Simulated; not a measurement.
# Bi2O4HoBr, r2SCAN: a self-consistent calculation at fixed positions

Program: an electronic-structure code (development build), plane waves with its own PAW datasets. The cell matches entry 1526523 of the Crystallography Open Database, at 1.017 times its volume per atom.

## Input

Lengths are in Å, energies in eV and positions fractional. Keys for the starting density, mixing and convergence are left out.

```yaml
crystal:
  lattice:
    - [3.889376, 0.0, 0.0]
    - [0.0, 3.889376, 0.0]
    - [0.0, 0.0, 9.198684]
  atoms:
    - { symbol: Bi, position: [0.5, 0.5, 0.7284] }
    - { symbol: Bi, position: [0.5, 0.5, 0.2716] }
    - { symbol: O, position: [0.5, 0.0, 0.847] }
    - { symbol: O, position: [0.0, 0.5, 0.847] }
    - { symbol: O, position: [0.5, 0.0, 0.153] }
    - { symbol: O, position: [0.0, 0.5, 0.153] }
    - { symbol: Ho, position: [0.0, 0.0, 0.0] }
    - { symbol: Br, position: [0.0, 0.0, 0.5] }
kpoints:
  mp_grid: { grid: [5, 5, 2], shift: [0.5, 0.5, 0.5] }
magnetization:
  spin_polarized: false
scf:
  occupations: { method: fermi_dirac }
  lower_state_search: standard
hamiltonian:
  pseudopotentials: { kind: paw }
  xc: r2scan
basis:
  ecutwfc: 500
```

## Result

- Free energy: -41223.3208 eV per cell, -5152.9151 eV per atom (its zero depends on the PAW datasets)
- Energy extrapolated to zero smearing: -41223.1439 eV per cell
- Valence electrons: 82
- k-points at the start of the run: 25 (the crystal's symmetry wasn't imposed)
- Spin: not polarised

Electrons near each atom are the smooth valence density's integral over a sphere (radii in Å: Bi 1.40, O 0.95, Ho 1.40, Br 1.40). The spheres may overlap, only waves up to 11 Å⁻¹ are summed, and the values aren't ionic charges.

| Atom | Electrons |
|---|---|
| Bi 1 | 12.71 |
| Bi 2 | 12.71 |
| O 3 | 5.72 |
| O 4 | 5.72 |
| O 5 | 5.72 |
| O 6 | 5.72 |
| Ho 7 | 18.83 |
| Br 8 | 6.11 |

Long-wave Fourier components of the smooth valence density, as its integral over the cell times exp(-iG·r), in electrons:

| h k l | d, Å | Re | Im |
|---|---|---|---|
| 0 0 1 | 9.199 | 23.0 | 0.00 |
| 0 0 2 | 4.599 | -6.73 | 0.00 |
| 0 1 0 | 3.889 | 0.38 | 0.00 |
| 1 0 0 | 3.889 | 0.37 | 0.00 |
| 0 1 1 | 3.582 | 13.8 | 0.00 |
| 0 1 -1 | 3.582 | 13.8 | 0.00 |
| 1 0 1 | 3.582 | 13.8 | 0.00 |
| 1 0 -1 | 3.582 | 13.8 | 0.00 |
| 0 0 3 | 3.066 | -0.72 | 0.00 |
| 0 1 2 | 2.970 | 31.2 | 0.00 |
| 0 1 -2 | 2.970 | 31.2 | 0.00 |
| 1 0 2 | 2.970 | 31.2 | 0.00 |
| 1 0 -2 | 2.970 | 31.2 | 0.00 |
| 1 1 0 | 2.750 | 12.2 | 0.00 |

This state isn't known to be the ground state.
